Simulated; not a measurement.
# Sr2F12Pb2, a composed functional: a self-consistent calculation at fixed positions

Program: an electronic-structure code (development build), plane waves with its own PAW datasets. The cell is a slab in vacuum. It was generated, and needn't be a real material.

## Input

Lengths are in Å, energies in eV and positions fractional. Keys for the starting density, mixing and convergence are left out.

```yaml
crystal:
  lattice:
    - [9.298411, 0.0, 0.0]
    - [0.141099, -5.279219, 0.0]
    - [0.0, 0.0, 21.43057977]
  atoms:
    - { symbol: Sr, position: [0.018657, 0.988637, 0.59703391] }
    - { symbol: Sr, position: [0.522131, 0.017424, 0.60302738] }
    - { symbol: F, position: [0.25339, 0.797061, 0.41455521] }
    - { symbol: F, position: [0.775088, 0.216653, 0.39662949] }
    - { symbol: F, position: [0.254992, 0.24406, 0.56256771] }
    - { symbol: F, position: [0.766148, 0.782969, 0.55609102] }
    - { symbol: F, position: [0.760317, 0.228172, 0.55989462] }
    - { symbol: F, position: [0.278012, 0.780322, 0.55947808] }
    - { symbol: F, position: [0.756093, 0.808148, 0.40557999] }
    - { symbol: F, position: [0.252033, 0.199793, 0.41164464] }
    - { symbol: F, position: [0.486338, 0.012952, 0.47991326] }
    - { symbol: F, position: [0.015328, 0.471796, 0.60337051] }
    - { symbol: F, position: [0.017481, 0.478946, 0.48526018] }
    - { symbol: F, position: [0.506224, 0.502459, 0.48712715] }
    - { symbol: Pb, position: [0.246447, 0.526471, 0.48355055] }
    - { symbol: Pb, position: [0.729717, 0.504856, 0.48701552] }
kpoints:
  mp_grid: { grid: [2, 4, 1], shift: [0.0, 0.0, 0.0] }
magnetization:
  spin_polarized: false
scf:
  occupations: { method: fermi_dirac }
  lower_state_search: "off"
hamiltonian:
  pseudopotentials: { kind: paw }
  xc: { exchange: r2scan, correlation: pbe }
efield:
  axis: 3
  dipole_correction: true
basis:
  ecutwfc: 500
```

## Result

- Free energy: -40662.4386 eV per cell, -2541.4024 eV per atom (its zero depends on the PAW datasets)
- Energy extrapolated to zero smearing: -40662.3475 eV per cell
- Valence electrons: 132
- k-points at the start of the run: 6
- Spin: not polarised

Electrons near each atom are the smooth valence density's integral over a sphere (radii in Å: Sr 1.40, F 0.96, Pb 1.40). The spheres may overlap, only waves up to 11 Å⁻¹ are summed, and the values aren't ionic charges.

| Atom | Electrons |
|---|---|
| Sr 1 | 7.86 |
| Sr 2 | 7.87 |
| F 3 | 6.61 |
| F 4 | 6.47 |
| F 5 | 6.71 |
| F 6 | 6.74 |
| F 7 | 6.73 |
| F 8 | 6.73 |
| F 9 | 6.49 |
| F 10 | 6.54 |
| F 11 | 6.60 |
| F 12 | 6.70 |
| F 13 | 6.69 |
| F 14 | 6.72 |
| Pb 15 | 11.79 |
| Pb 16 | 11.80 |

Long-wave Fourier components of the smooth valence density, as the integral over the cell of the density times exp(-iG·r), in electrons:

| h k l | d, Å | Re | Im |
|---|---|---|---|
| 0 0 1 | 21.431 | -119 | 5.38 |
| 0 0 2 | 10.715 | 84.7 | -8.20 |
| 1 0 0 | 9.295 | -0.34 | -1.73 |
| 1 0 1 | 8.527 | 2.69 | 6.29 |
| 1 0 -1 | 8.527 | 0.84 | -2.13 |
| 0 0 3 | 7.144 | -42.0 | 7.64 |
| 1 0 2 | 7.021 | -6.28 | -9.90 |
| 1 0 -2 | 7.021 | -4.73 | 4.39 |
| 1 0 3 | 5.664 | 9.01 | 10.8 |
| 1 0 -3 | 5.664 | 10.8 | -4.99 |
| 0 0 4 | 5.358 | 4.86 | -4.57 |
| 0 1 0 | 5.279 | -8.93 | -1.25 |
| 0 1 1 | 5.126 | 12.2 | 3.92 |
| 0 1 -1 | 5.126 | 10.7 | -2.92 |

This state isn't known to be the ground state.
